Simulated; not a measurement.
# BaThO3, r2SCAN: a self-consistent calculation at fixed positions

Program: an electronic-structure code (development build), plane waves with its own PAW datasets. The cell matches entry 1010407 of the Crystallography Open Database, at 0.984 times its volume per atom.

## Input

Lengths are in Å, energies in eV and positions fractional. Keys for the starting density, mixing and convergence are left out.

```yaml
crystal:
  lattice:
    - [4.455155, 0.0, 0.0]
    - [0.0, 4.455155, 0.0]
    - [0.0, 0.0, 4.455155]
  atoms:
    - { symbol: Ba, position: [0.0, 0.0, 0.0] }
    - { symbol: Th, position: [0.5, 0.5, 0.5] }
    - { symbol: O, position: [0.5, 0.5, 0.0] }
    - { symbol: O, position: [0.0, 0.5, 0.5] }
    - { symbol: O, position: [0.5, 0.0, 0.5] }
kpoints:
  mp_grid: { grid: [4, 4, 4], shift: [0.0, 0.0, 0.0] }
magnetization:
  spin_polarized: false
scf:
  occupations: { method: fermi_dirac }
  lower_state_search: "off"
hamiltonian:
  pseudopotentials: { kind: paw }
  xc: r2scan
basis:
  ecutwfc: 500
```

## Result

- Free energy: -20924.3618 eV per cell, -4184.8724 eV per atom (its zero depends on the PAW datasets)
- Energy extrapolated to zero smearing: -20924.3618 eV per cell
- Valence electrons: 40
- k-points at the start of the run: 10
- Spin: not polarised

Electrons near each atom are the smooth valence density's integral over a sphere (radii in Å: Ba 1.40, Th 1.40, O 0.95). The spheres may overlap, only waves up to 11 Å⁻¹ are summed, and the values aren't ionic charges.

| Atom | Electrons |
|---|---|
| Ba 1 | 7.29 |
| Th 2 | 9.00 |
| O 3 | 5.77 |
| O 4 | 5.77 |
| O 5 | 5.77 |

Long-wave Fourier components of the smooth valence density, as its integral over the cell times exp(-iG·r), in electrons:

| h k l | d, Å | Re | Im |
|---|---|---|---|
| 0 0 1 | 4.455 | -6.66 | 0.00 |
| 0 1 0 | 4.455 | -6.66 | 0.00 |
| 1 0 0 | 4.455 | -6.66 | 0.00 |
| 0 1 1 | 3.150 | 3.30 | 0.00 |
| 0 1 -1 | 3.150 | 3.30 | 0.00 |
| 1 0 1 | 3.150 | 3.30 | 0.00 |
| 1 0 -1 | 3.150 | 3.30 | 0.00 |
| 1 1 0 | 3.150 | 3.30 | 0.00 |
| 1 -1 0 | 3.150 | 3.30 | 0.00 |
| 1 1 1 | 2.572 | 11.9 | 0.00 |
| 1 1 -1 | 2.572 | 11.9 | 0.00 |
| 1 -1 1 | 2.572 | 11.9 | 0.00 |
| 1 -1 -1 | 2.572 | 11.9 | 0.00 |
| 0 0 2 | 2.228 | 13.9 | 0.00 |

This state isn't known to be the ground state.
